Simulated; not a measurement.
# MgAu, a composed functional: a self-consistent calculation at fixed positions

Program: an electronic-structure code (development build), plane waves with its own PAW datasets. The cell is a known structure type with other elements put in, at an estimated volume, with no exact symmetry. It was generated, and needn't be a real material.

## Input

Lengths are in Å, energies in eV and positions fractional. Keys for the starting density, mixing and convergence are left out.

```yaml
crystal:
  lattice:
    - [-0.00428359, 2.41460191, 2.41872289]
    - [2.43263522, -0.0042139, 2.4186532]
    - [2.44073981, 2.4226358, -0.01231748]
  atoms:
    - { symbol: Mg, position: [0.050519, 0.979737, 0.961302] }
    - { symbol: Au, position: [0.490008, 0.494205, 0.494843] }
kpoints:
  mp_grid: { grid: [6, 6, 6], shift: [0.0, 0.0, 0.5] }
magnetization:
  spin_polarized: false
scf:
  occupations: { method: fermi_dirac }
  lower_state_search: "off"
hamiltonian:
  pseudopotentials: { kind: paw }
  xc: { exchange: b88, correlation: pbe }
basis:
  ecutwfc: 420
```

## Result

- Free energy: -15115.5255 eV per cell, -7557.7628 eV per atom (its zero depends on the PAW datasets)
- Energy extrapolated to zero smearing: -15115.5204 eV per cell
- Valence electrons: 29
- k-points at the start of the run: 108
- Spin: not polarised

Electrons near each atom are the smooth valence density's integral over a sphere (radii in Å: Mg 1.40, Au 1.40). The spheres may overlap, only waves up to 11 Å⁻¹ are summed, and the values aren't ionic charges.

| Atom | Electrons |
|---|---|
| Mg 1 | 10.06 |
| Au 2 | 18.29 |

Long-wave Fourier components of the smooth valence density, as its integral over the cell times exp(-iG·r), in electrons:

| h k l | d, Å | Re | Im |
|---|---|---|---|
| 0 0 1 | 2.815 | -4.34 | 1.33 |
| 1 0 0 | 2.802 | -4.42 | -2.89 |
| 0 1 0 | 2.802 | -4.15 | 0.48 |
| 1 1 1 | 2.796 | -4.00 | -1.08 |
| 0 1 1 | 2.439 | 15.3 | 2.96 |
| 1 1 0 | 2.425 | 15.6 | -0.28 |
| 1 0 1 | 2.421 | 15.6 | 0.41 |
| 1 0 -1 | 1.724 | 9.65 | -2.58 |
| 1 1 2 | 1.719 | 10.1 | 2.36 |
| 0 1 -1 | 1.718 | 10.4 | -0.57 |
| 1 -1 0 | 1.717 | 9.89 | -2.08 |
| 1 2 1 | 1.715 | 10.2 | 1.80 |
| 2 1 1 | 1.709 | 10.0 | -0.34 |
| 0 1 2 | 1.472 | 0.14 | 2.21 |

This state isn't known to be the ground state.
